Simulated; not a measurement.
# Bi4Se4Te2, r2SCAN: a self-consistent calculation at fixed positions

Program: an electronic-structure code (development build), plane waves with its own PAW datasets. The cell is a known structure type with other elements put in, at an estimated volume, with no exact symmetry. It was generated, and needn't be a real material.

## Input

Lengths are in Å, energies in eV and positions fractional. Keys for the starting density, mixing and convergence are left out.

```yaml
crystal:
  lattice:
    - [6.66565458, 3.93806401, 0.00380801]
    - [-2.17469323, 3.85632472, 0.04386325]
    - [2.17538375, 1.40343926, 9.87908486]
  atoms:
    - { symbol: Bi, position: [0.085625, 0.476073, 0.214222] }
    - { symbol: Bi, position: [0.62244, 0.987763, 0.201742] }
    - { symbol: Bi, position: [0.412167, 0.037948, 0.813212] }
    - { symbol: Bi, position: [0.903683, 0.520666, 0.803591] }
    - { symbol: Se, position: [0.300595, 0.56842, 0.618842] }
    - { symbol: Se, position: [0.83235, 0.010783, 0.625935] }
    - { symbol: Se, position: [0.195578, 0.034518, 0.413011] }
    - { symbol: Se, position: [0.701719, 0.493069, 0.369453] }
    - { symbol: Te, position: [0.979233, 0.93228, 0.009785] }
    - { symbol: Te, position: [0.484447, 0.541793, 0.998827] }
kpoints:
  mp_grid: { grid: [3, 4, 2], shift: [0.5, 0.5, 0.5] }
magnetization:
  spin_polarized: false
scf:
  occupations: { method: fermi_dirac }
  lower_state_search: "off"
hamiltonian:
  pseudopotentials: { kind: paw }
  xc: r2scan
basis:
  ecutwfc: 500
```

## Result

- Free energy: -85547.1568 eV per cell, -8554.7157 eV per atom (its zero depends on the PAW datasets)
- Energy extrapolated to zero smearing: -85547.1479 eV per cell
- Valence electrons: 156
- k-points at the start of the run: 12
- Spin: not polarised

Electrons near each atom are the smooth valence density's integral over a sphere (radii in Å: Bi 1.40, Se 1.40, Te 1.40). The spheres may overlap, only waves up to 11 Å⁻¹ are summed, and the values aren't ionic charges.

| Atom | Electrons |
|---|---|
| Bi 1 | 12.58 |
| Bi 2 | 12.61 |
| Bi 3 | 12.59 |
| Bi 4 | 12.60 |
| Se 5 | 14.72 |
| Se 6 | 14.76 |
| Se 7 | 14.70 |
| Se 8 | 14.81 |
| Te 9 | 14.14 |
| Te 10 | 14.11 |

Long-wave Fourier components of the smooth valence density, as its integral over the cell times exp(-iG·r), in electrons:

| h k l | d, Å | Re | Im |
|---|---|---|---|
| 0 0 1 | 9.876 | 1.55 | 0.48 |
| 1 0 0 | 7.488 | 4.66 | 2.36 |
| 1 0 1 | 6.862 | 0.91 | 4.68 |
| 1 0 -1 | 5.350 | -8.51 | 5.02 |
| 0 0 2 | 4.938 | -4.63 | 0.85 |
| 1 0 2 | 4.707 | -0.95 | -14.3 |
| 0 1 0 | 4.426 | 0.06 | 7.48 |
| 0 1 1 | 4.069 | -6.10 | 9.69 |
| 0 1 -1 | 4.009 | 2.52 | 3.61 |
| 2 0 1 | 3.838 | -3.05 | 8.32 |
| 1 1 0 | 3.834 | 7.38 | 2.02 |
| 1 -1 0 | 3.786 | 7.12 | 1.69 |
| 1 1 1 | 3.766 | -16.9 | 14.0 |
| 2 0 0 | 3.744 | -1.74 | 7.65 |

This state isn't known to be the ground state.
